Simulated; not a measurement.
# O6Ni2La2, r2SCAN: a self-consistent calculation at fixed positions

Program: an electronic-structure code (development build), plane waves with its own PAW datasets. The cell is a known structure type with other elements put in, at an estimated volume. It was generated, and needn't be a real material.

## Input

Lengths are in Å, energies in eV and positions fractional. Keys for the starting density, mixing and convergence are left out.

```yaml
crystal:
  lattice:
    - [3.88910025, 0.0, 0.0]
    - [0.0, 7.77820049, 0.0]
    - [0.0, 0.0, 3.88910025]
  atoms:
    - { symbol: O, position: [0.5, 0.25, 0.0] }
    - { symbol: O, position: [0.5, 0.75, 0.0] }
    - { symbol: O, position: [0.0, 0.25, 0.5] }
    - { symbol: O, position: [0.0, 0.75, 0.5] }
    - { symbol: O, position: [0.5, 0.0, 0.5] }
    - { symbol: O, position: [0.5, 0.5, 0.5] }
    - { symbol: Ni, position: [0.5, 0.25, 0.5] }
    - { symbol: Ni, position: [0.5, 0.75, 0.5] }
    - { symbol: La, position: [0.0, 0.0, 0.0] }
    - { symbol: La, position: [0.0, 0.5, 0.0] }
kpoints:
  mp_grid: { grid: [5, 3, 5], shift: [0.5, 0.5, 0.5] }
magnetization:
  spin_polarized: true
scf:
  occupations: { method: fermi_dirac, width: 0.035 }
hamiltonian:
  pseudopotentials: { kind: paw }
  xc: r2scan
basis:
  ecutwfc: 500
```

## Result

- Free energy: -27640.3499 eV per cell, -2764.0350 eV per atom (its zero depends on the PAW datasets)
- Energy extrapolated to zero smearing: -27640.3477 eV per cell
- Valence electrons: 94
- k-points at the start of the run: 12
- Spin: collinear
- Total spin moment of the cell: about 2.0 μB

Electrons near each atom are the smooth valence density's integral over a sphere (radii in Å: O 0.95, Ni 1.38, La 1.40). The spheres may overlap, only waves up to 11 Å⁻¹ are summed, and the values aren't ionic charges. The spin moments are the program's own, from other spheres that don't overlap.

| Atom | Electrons | Spin moment, μB |
|---|---|---|
| O 1 | 5.70 | -0.02 |
| O 2 | 5.70 | -0.02 |
| O 3 | 5.70 | -0.02 |
| O 4 | 5.70 | -0.02 |
| O 5 | 5.70 | -0.03 |
| O 6 | 5.70 | -0.03 |
| Ni 7 | 18.44 | 1.03 |
| Ni 8 | 18.44 | 1.03 |
| La 9 | 8.03 | 0.00 |
| La 10 | 8.03 | 0.00 |

Long-wave Fourier components of the smooth valence density, as its integral over the cell times exp(-iG·r), in electrons:

| h k l | d, Å | Re | Im |
|---|---|---|---|
| 0 0 1 | 3.889 | -28.5 | 0.00 |
| 1 0 0 | 3.889 | -28.5 | 0.00 |
| 0 2 0 | 3.889 | -28.5 | 0.00 |
| 1 0 1 | 2.750 | 23.9 | 0.00 |
| 1 0 -1 | 2.750 | 23.9 | 0.00 |
| 0 2 1 | 2.750 | 23.9 | 0.00 |
| 0 2 -1 | 2.750 | 23.9 | 0.00 |
| 1 2 0 | 2.750 | 23.9 | 0.00 |
| 1 -2 0 | 2.750 | 23.9 | 0.00 |
| 1 2 1 | 2.245 | 2.51 | 0.00 |
| 1 2 -1 | 2.245 | 2.51 | 0.00 |
| 1 -2 1 | 2.245 | 2.51 | 0.00 |
| 1 -2 -1 | 2.245 | 2.51 | 0.00 |
| 0 0 2 | 1.945 | 40.2 | 0.00 |

This state isn't known to be the ground state.
